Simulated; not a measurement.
# Mg12F23, r2SCAN: a self-consistent calculation at fixed positions

Program: an electronic-structure code (development build), plane waves with its own PAW datasets. The cell is a crystal's, with a point defect. It was generated, and needn't be a real material.

## Input

Lengths are in Å, energies in eV and positions fractional. Keys for the starting density, mixing and convergence are left out.

```yaml
crystal:
  lattice:
    - [4.65427919, 4.65427919, 0.0]
    - [-4.65427919, 4.65427919, 0.0]
    - [0.0, 0.0, 9.21547279]
  atoms:
    - { symbol: Mg, position: [0.0, 0.01335141, 0.01135324], spin: 0.3333 }
    - { symbol: Mg, position: [0.0, 0.0, 0.333333333] }
    - { symbol: Mg, position: [0.0, 0.01335141, 0.655313427], spin: 0.3333 }
    - { symbol: Mg, position: [0.5, 0.5, 0.0] }
    - { symbol: Mg, position: [0.5, 0.5, 0.333333333] }
    - { symbol: Mg, position: [0.5, 0.5, 0.666666667] }
    - { symbol: Mg, position: [0.5, 0.0, 0.166666667] }
    - { symbol: Mg, position: [0.5, 0.0, 0.5] }
    - { symbol: Mg, position: [0.5, 0.0, 0.833333333] }
    - { symbol: Mg, position: [0.0, 0.5, 0.166666667] }
    - { symbol: Mg, position: [0.0, 0.5, 0.5] }
    - { symbol: Mg, position: [0.0, 0.479241334, 0.833333333], spin: 0.3333 }
    - { symbol: F, position: [0.304, 0.0, 0.0] }
    - { symbol: F, position: [0.304, 0.0, 0.333333333] }
    - { symbol: F, position: [0.304, 0.0, 0.666666667] }
    - { symbol: F, position: [0.804, 0.5, 0.0] }
    - { symbol: F, position: [0.804, 0.5, 0.333333333] }
    - { symbol: F, position: [0.804, 0.5, 0.666666667] }
    - { symbol: F, position: [0.696, 0.0, 0.0] }
    - { symbol: F, position: [0.696, 0.0, 0.333333333] }
    - { symbol: F, position: [0.696, 0.0, 0.666666667] }
    - { symbol: F, position: [0.196, 0.5, 0.0] }
    - { symbol: F, position: [0.196, 0.5, 0.333333333] }
    - { symbol: F, position: [0.196, 0.5, 0.666666667] }
    - { symbol: F, position: [0.5, 0.696, 0.166666667] }
    - { symbol: F, position: [0.5, 0.696, 0.5] }
    - { symbol: F, position: [0.5, 0.696, 0.833333333] }
    - { symbol: F, position: [0.0, 0.196, 0.166666667] }
    - { symbol: F, position: [0.0, 0.196, 0.5] }
    - { symbol: F, position: [0.0, 0.196, 0.833333333] }
    - { symbol: F, position: [0.5, 0.304, 0.166666667] }
    - { symbol: F, position: [0.5, 0.304, 0.5] }
    - { symbol: F, position: [0.5, 0.304, 0.833333333] }
    - { symbol: F, position: [0.0, 0.804, 0.166666667] }
    - { symbol: F, position: [0.0, 0.804, 0.5] }
kpoints:
  mp_grid: { grid: [3, 3, 2], shift: [0.0, 0.0, 0.5] }
magnetization:
  spin_polarized: true
scf:
  occupations: { method: fermi_dirac, width: 0.0425 }
hamiltonian:
  pseudopotentials: { kind: paw }
  xc: r2scan
basis:
  ecutwfc: 500
```

## Result

- Free energy: -41804.9802 eV per cell, -1194.4280 eV per atom (its zero depends on the PAW datasets)
- Energy extrapolated to zero smearing: -41804.9802 eV per cell
- Valence electrons: 281
- k-points at the start of the run: 4
- Spin: collinear

Electrons near each atom are the smooth valence density's integral over a sphere (radii in Å: Mg 1.40, F 0.96). The spheres may overlap, only waves up to 11 Å⁻¹ are summed, and the values aren't ionic charges. The spin moments are the program's own, from other spheres that don't overlap.

| Atom | Electrons | Spin moment, μB |
|---|---|---|
| Mg 1 | 9.77 | -0.01 |
| Mg 2 | 9.77 | 0.00 |
| Mg 3 | 9.77 | -0.01 |
| Mg 4 | 9.76 | 0.00 |
| Mg 5 | 9.77 | 0.00 |
| Mg 6 | 9.76 | 0.00 |
| Mg 7 | 9.77 | 0.00 |
| Mg 8 | 9.77 | 0.00 |
| Mg 9 | 9.76 | 0.00 |
| Mg 10 | 9.76 | 0.00 |
| Mg 11 | 9.76 | 0.00 |
| Mg 12 | 9.77 | -0.01 |
| F 13 | 6.80 | -0.01 |
| F 14 | 6.80 | 0.00 |
| F 15 | 6.80 | -0.01 |
| F 16 | 6.80 | -0.01 |
| F 17 | 6.80 | 0.00 |
| F 18 | 6.80 | -0.01 |
| F 19 | 6.80 | -0.01 |
| F 20 | 6.80 | 0.00 |
| F 21 | 6.80 | -0.01 |
| F 22 | 6.80 | -0.01 |
| F 23 | 6.80 | 0.00 |
| F 24 | 6.80 | -0.01 |
| F 25 | 6.80 | 0.00 |
| F 26 | 6.80 | 0.00 |
| F 27 | 6.80 | -0.01 |
| F 28 | 6.82 | 0.00 |
| F 29 | 6.82 | 0.00 |
| F 30 | 6.81 | -0.02 |
| F 31 | 6.80 | 0.00 |
| F 32 | 6.80 | 0.00 |
| F 33 | 6.80 | 0.00 |
| F 34 | 6.80 | -0.01 |
| F 35 | 6.80 | -0.01 |

Long-wave Fourier components of the smooth valence density, as its integral over the cell times exp(-iG·r), in electrons:

| h k l | d, Å | Re | Im |
|---|---|---|---|
| 0 0 1 | 9.216 | -3.97 | -6.87 |
| 0 1 0 | 6.582 | -2.20 | -8.81 |
| 1 0 0 | 6.582 | -6.67 | 0.00 |
| 0 1 1 | 5.356 | 5.17 | -6.64 |
| 0 1 -1 | 5.356 | -8.34 | -1.16 |
| 1 0 1 | 5.356 | -3.76 | -6.52 |
| 1 0 -1 | 5.356 | -3.76 | 6.52 |
| 1 1 0 | 4.654 | -2.09 | -8.32 |
| 1 -1 0 | 4.654 | -2.09 | 8.32 |
| 0 0 2 | 4.608 | 4.11 | -7.12 |
| 1 1 1 | 4.154 | 4.91 | -6.30 |
| 1 1 -1 | 4.154 | -7.91 | -1.10 |
| 1 -1 1 | 4.154 | -7.91 | 1.10 |
| 1 -1 -1 | 4.154 | 4.91 | 6.30 |

This state isn't known to be the ground state.
